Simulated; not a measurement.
# BSCH3, r2SCAN0: a self-consistent calculation at fixed positions

Program: an electronic-structure code (development build), plane waves with its own PAW datasets. The system is an isolated atom, molecule or cluster in a periodic box.

## Input

Lengths are in Å, energies in eV and positions fractional. Keys for the starting density, mixing and convergence are left out.

```yaml
crystal:
  lattice:
    - [13.156139, 0.0, 0.0]
    - [0.0, 12.427673, 0.0]
    - [0.0, 0.0, 14.115791]
  atoms:
    - { symbol: B, position: [0.471299106, 0.514960147, 0.472300197] }
    - { symbol: S, position: [0.40609005, 0.536434334, 0.378482284] }
    - { symbol: C, position: [0.542437185, 0.488916318, 0.563647218] }
    - { symbol: H, position: [0.491919578, 0.473900123, 0.621517716] }
    - { symbol: H, position: [0.587213417, 0.570106401, 0.583053118] }
    - { symbol: H, position: [0.59390995, 0.429893599, 0.557131859] }
kpoints:
  mp_grid: { grid: [1, 1, 1], shift: [0, 0, 0] }
magnetization:
  spin_polarized: false
scf:
  occupations: { method: fixed }
hamiltonian:
  pseudopotentials: { kind: paw }
  xc: r2scan0
basis:
  ecutwfc: 500
```

## Result

- Free energy: -1361.7792 eV per cell, -226.9632 eV per atom (its zero depends on the PAW datasets)
- Valence electrons: 16
- k-points at the start of the run: 1
- Spin: not polarised

Electrons near each atom are the smooth valence density's integral over a sphere (radii in Å: B 1.15, S 1.32, C 1.06, H 0.66). The spheres may overlap, only waves up to 11 Å⁻¹ are summed, and the values aren't ionic charges.

| Atom | Electrons |
|---|---|
| B 1 | 3.19 |
| S 2 | 5.56 |
| C 3 | 4.54 |
| H 4 | 0.89 |
| H 5 | 0.74 |
| H 6 | 0.98 |

Long-wave Fourier components of the smooth valence density, as its integral over the cell times exp(-iG·r), in electrons:

| h k l | d, Å | Re | Im |
|---|---|---|---|
| 0 0 1 | 14.116 | -13.1 | -1.64 |
| 1 0 0 | 13.156 | -13.9 | -1.79 |
| 0 1 0 | 12.428 | -15.0 | 1.17 |
| 1 0 1 | 9.624 | 8.42 | 2.00 |
| 1 0 -1 | 9.624 | 14.5 | -0.02 |
| 0 1 1 | 9.328 | 13.3 | 0.66 |
| 0 1 -1 | 9.328 | 11.2 | -2.26 |
| 1 1 0 | 9.034 | 13.9 | 0.75 |
| 1 -1 0 | 9.034 | 12.3 | 2.56 |
| 1 1 1 | 7.609 | -9.47 | -1.64 |
| 1 1 -1 | 7.609 | -13.3 | 1.05 |
| 1 -1 1 | 7.609 | -6.45 | -1.95 |
| 1 -1 -1 | 7.609 | -13.9 | -1.13 |
| 0 0 2 | 7.058 | 6.30 | 1.32 |

This state isn't known to be the ground state.
